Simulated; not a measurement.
# OsTi, PBE: a self-consistent calculation at fixed positions

Program: an electronic-structure code (development build), plane waves with its own PAW datasets. The cell matches entry 1523502 of the Crystallography Open Database, at 0.986 times its volume per atom.

## Input

Lengths are in Å, energies in eV and positions fractional. Keys for the starting density, mixing and convergence are left out.

```yaml
crystal:
  lattice:
    - [3.055999, 0.0, 0.0]
    - [0.0, 3.055999, 0.0]
    - [0.0, 0.0, 3.055999]
  atoms:
    - { symbol: Os, position: [0.0, 0.0, 0.0] }
    - { symbol: Ti, position: [0.5, 0.5, 0.5] }
kpoints:
  mp_grid: { grid: [6, 6, 6], shift: [0.0, 0.0, 0.0] }
magnetization:
  spin_polarized: false
scf:
  occupations: { method: fermi_dirac }
  lower_state_search: "off"
hamiltonian:
  pseudopotentials: { kind: paw }
  xc: pbe
basis:
  ecutwfc: 420
```

## Result

- Free energy: -13885.5782 eV per cell, -6942.7891 eV per atom (its zero depends on the PAW datasets)
- Energy extrapolated to zero smearing: -13885.5702 eV per cell
- Valence electrons: 28
- k-points at the start of the run: 20
- Spin: not polarised

Electrons near each atom are the smooth valence density's integral over a sphere (radii in Å: Os 1.40, Ti 1.40). The spheres may overlap, only waves up to 11 Å⁻¹ are summed, and the values aren't ionic charges.

| Atom | Electrons |
|---|---|
| Os 1 | 15.04 |
| Ti 2 | 11.45 |

Long-wave Fourier components of the smooth valence density, as its integral over the cell times exp(-iG·r), in electrons:

| h k l | d, Å | Re | Im |
|---|---|---|---|
| 0 0 1 | 3.056 | 1.84 | 0.00 |
| 0 1 0 | 3.056 | 1.84 | 0.00 |
| 1 0 0 | 3.056 | 1.84 | 0.00 |
| 0 1 1 | 2.161 | 11.1 | 0.00 |
| 0 1 -1 | 2.161 | 11.1 | 0.00 |
| 1 0 1 | 2.161 | 11.1 | 0.00 |
| 1 0 -1 | 2.161 | 11.1 | 0.00 |
| 1 1 0 | 2.161 | 11.1 | 0.00 |
| 1 -1 0 | 2.161 | 11.1 | 0.00 |
| 1 1 1 | 1.764 | -0.10 | 0.00 |
| 1 1 -1 | 1.764 | -0.10 | 0.00 |
| 1 -1 1 | 1.764 | -0.10 | 0.00 |
| 1 -1 -1 | 1.764 | -0.10 | 0.00 |
| 0 0 2 | 1.528 | 5.73 | 0.00 |

This state isn't known to be the ground state.
